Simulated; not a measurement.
# Sr8N16C8, r2SCAN: a self-consistent calculation at fixed positions

Program: an electronic-structure code (development build), plane waves with its own PAW datasets. The cell is disordered. It was generated, and needn't be a real material.

## Input

Lengths are in Å, energies in eV and positions fractional. Keys for the starting density, mixing and convergence are left out.

```yaml
crystal:
  lattice:
    - [8.283553, -0.200335, -1.123408]
    - [-1.79144, 7.812327, 2.18437]
    - [0.212798, 0.42446, 9.228954]
  atoms:
    - { symbol: Sr, position: [0.082281, 0.087739, 0.783365] }
    - { symbol: Sr, position: [0.252893, 0.826231, 0.60671] }
    - { symbol: Sr, position: [0.085283, 0.188502, 0.147967] }
    - { symbol: Sr, position: [0.971881, 0.616758, 0.998882] }
    - { symbol: Sr, position: [0.582147, 0.242204, 0.038908] }
    - { symbol: Sr, position: [0.431099, 0.784204, 0.02194] }
    - { symbol: Sr, position: [0.73464, 0.264493, 0.55444] }
    - { symbol: Sr, position: [0.87681, 0.73639, 0.362666] }
    - { symbol: "N", position: [0.759435, 0.861634, 0.864279] }
    - { symbol: "N", position: [0.247994, 0.484656, 0.591694] }
    - { symbol: "N", position: [0.797213, 0.164595, 0.300416] }
    - { symbol: "N", position: [0.24518, 0.241501, 0.4275] }
    - { symbol: "N", position: [0.31749, 0.471151, 0.927866] }
    - { symbol: "N", position: [0.921261, 0.624261, 0.685549] }
    - { symbol: "N", position: [0.66044, 0.934704, 0.426657] }
    - { symbol: "N", position: [0.992458, 0.019255, 0.49544] }
    - { symbol: "N", position: [0.873678, 0.375891, 0.818897] }
    - { symbol: "N", position: [0.321297, 0.979086, 0.214321] }
    - { symbol: "N", position: [0.623986, 0.611041, 0.910956] }
    - { symbol: "N", position: [0.688234, 0.50472, 0.760489] }
    - { symbol: "N", position: [0.789016, 0.916496, 0.065156] }
    - { symbol: "N", position: [0.739947, 0.44922, 0.237823] }
    - { symbol: "N", position: [0.992449, 0.405928, 0.307174] }
    - { symbol: "N", position: [0.599527, 0.899095, 0.684745] }
    - { symbol: C, position: [0.549888, 0.501131, 0.359671] }
    - { symbol: C, position: [0.517503, 0.647465, 0.664258] }
    - { symbol: C, position: [0.162509, 0.657912, 0.273511] }
    - { symbol: C, position: [0.767254, 0.790761, 0.627229] }
    - { symbol: C, position: [0.411976, 0.408264, 0.186251] }
    - { symbol: C, position: [0.770908, 0.112017, 0.875646] }
    - { symbol: C, position: [0.383012, 0.365651, 0.771973] }
    - { symbol: C, position: [0.38053, 0.625387, 0.399746] }
kpoints:
  mp_grid: { grid: [3, 3, 2], shift: [0.0, 0.5, 0.5] }
magnetization:
  spin_polarized: false
scf:
  occupations: { method: fermi_dirac, width: 0.0278 }
  lower_state_search: "off"
hamiltonian:
  pseudopotentials: { kind: paw }
  xc: r2scan
basis:
  ecutwfc: 500
```

## Result

- Free energy: -36537.9126 eV per cell, -1141.8098 eV per atom (its zero depends on the PAW datasets)
- Energy extrapolated to zero smearing: -36537.8878 eV per cell
- Valence electrons: 192
- k-points at the start of the run: 9
- Spin: not polarised

Electrons near each atom are the smooth valence density's integral over a sphere (radii in Å: Sr 1.40, N 1.02, C 1.06). The spheres may overlap, only waves up to 11 Å⁻¹ are summed, and the values aren't ionic charges.

| Atom | Electrons |
|---|---|
| Sr 1 | 7.95 |
| Sr 2 | 7.93 |
| Sr 3 | 7.96 |
| Sr 4 | 7.98 |
| Sr 5 | 7.97 |
| Sr 6 | 7.94 |
| Sr 7 | 7.93 |
| Sr 8 | 7.98 |
| N 9 | 4.35 |
| N 10 | 4.28 |
| N 11 | 4.27 |
| N 12 | 4.15 |
| N 13 | 4.32 |
| N 14 | 4.39 |
| N 15 | 4.22 |
| N 16 | 4.31 |
| N 17 | 4.39 |
| N 18 | 4.29 |
| N 19 | 4.30 |
| N 20 | 4.30 |
| N 21 | 4.40 |
| N 22 | 4.33 |
| N 23 | 4.25 |
| N 24 | 4.36 |
| C 25 | 3.11 |
| C 26 | 3.06 |
| C 27 | 3.10 |
| C 28 | 3.08 |
| C 29 | 3.04 |
| C 30 | 3.18 |
| C 31 | 3.09 |
| C 32 | 3.03 |

Long-wave Fourier components of the smooth valence density, as the integral over the cell of the density times exp(-iG·r), in electrons:

| h k l | d, Å | Re | Im |
|---|---|---|---|
| 0 0 1 | 8.808 | 1.60 | 3.58 |
| 1 0 0 | 8.043 | 4.48 | 19.4 |
| 0 1 0 | 7.669 | -9.01 | 5.17 |
| 0 1 1 | 6.816 | -13.9 | -4.47 |
| 1 -1 0 | 6.411 | 8.08 | 7.85 |
| 1 0 -1 | 6.041 | 0.32 | 6.71 |
| 1 -1 -1 | 5.987 | 4.11 | -7.86 |
| 1 0 1 | 5.843 | -13.2 | -1.52 |
| 0 1 -1 | 5.113 | 5.72 | -2.65 |
| 1 1 0 | 4.964 | 5.93 | -3.79 |
| 1 1 1 | 4.660 | -2.59 | 0.87 |
| 1 -1 1 | 4.636 | -2.70 | 4.80 |
| 0 0 2 | 4.404 | -2.10 | 1.83 |
| 0 1 2 | 4.393 | 8.28 | -1.07 |

This state isn't known to be the ground state.
